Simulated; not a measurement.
# Be2Sb, PBE0: a self-consistent calculation at fixed positions

Program: an electronic-structure code (development build), plane waves with its own PAW datasets. The cell is a known structure type with other elements put in, at an estimated volume. It was generated, and needn't be a real material.

## Input

Lengths are in Å, energies in eV and positions fractional. Keys for the starting density, mixing and convergence are left out.

```yaml
crystal:
  lattice:
    - [0.0, 2.744807, 2.744807]
    - [2.744807, 0.0, 2.744807]
    - [2.744807, 2.744807, 0.0]
  atoms:
    - { symbol: Be, position: [0.25, 0.25, 0.25] }
    - { symbol: Be, position: [0.75, 0.75, 0.75] }
    - { symbol: Sb, position: [0.0, 0.0, 0.0] }
kpoints:
  mp_grid: { grid: [3, 3, 3], shift: [0, 0, 0] }
magnetization:
  spin_polarized: false
scf:
  occupations: { method: fermi_dirac, width: 0.0102 }
hamiltonian:
  pseudopotentials: { kind: paw }
  xc: pbe0
basis:
  ecutwfc: 420
```

## Result

The hybrid ran on the mesh above. Its free energy and density were then corrected to a 6×6×6 mesh, by adding the change that a PBE run showed between the two meshes.

- Free energy: -6671.1651 eV per cell, -2223.7217 eV per atom (its zero depends on the PAW datasets)
- Valence electrons: 19
- k-points at the start of the run: 4
- Spin: not polarised

Electrons near each atom are the smooth valence density's integral over a sphere (radii in Å: Be 1.31, Sb 1.40). The spheres may overlap, only waves up to 11 Å⁻¹ are summed, and the values aren't ionic charges.

| Atom | Electrons |
|---|---|
| Be 1 | 2.16 |
| Be 2 | 2.16 |
| Sb 3 | 13.64 |

Long-wave Fourier components of the smooth valence density, as its integral over the cell times exp(-iG·r), in electrons:

| h k l | d, Å | Re | Im |
|---|---|---|---|
| 0 0 1 | 3.169 | 9.29 | 0.00 |
| 0 1 0 | 3.169 | 9.29 | 0.00 |
| 1 0 0 | 3.169 | 9.29 | 0.00 |
| 1 1 1 | 3.169 | 9.29 | 0.00 |
| 0 1 1 | 2.745 | 7.39 | 0.00 |
| 1 0 1 | 2.745 | 7.39 | 0.00 |
| 1 1 0 | 2.745 | 7.39 | 0.00 |
| 0 1 -1 | 1.941 | 5.63 | 0.00 |
| 1 0 -1 | 1.941 | 5.63 | 0.00 |
| 1 1 2 | 1.941 | 5.63 | 0.00 |
| 1 2 1 | 1.941 | 5.63 | 0.00 |
| 1 -1 0 | 1.941 | 5.63 | 0.00 |
| 2 1 1 | 1.941 | 5.63 | 0.00 |
| 0 1 2 | 1.655 | 4.49 | 0.00 |

This state isn't known to be the ground state.
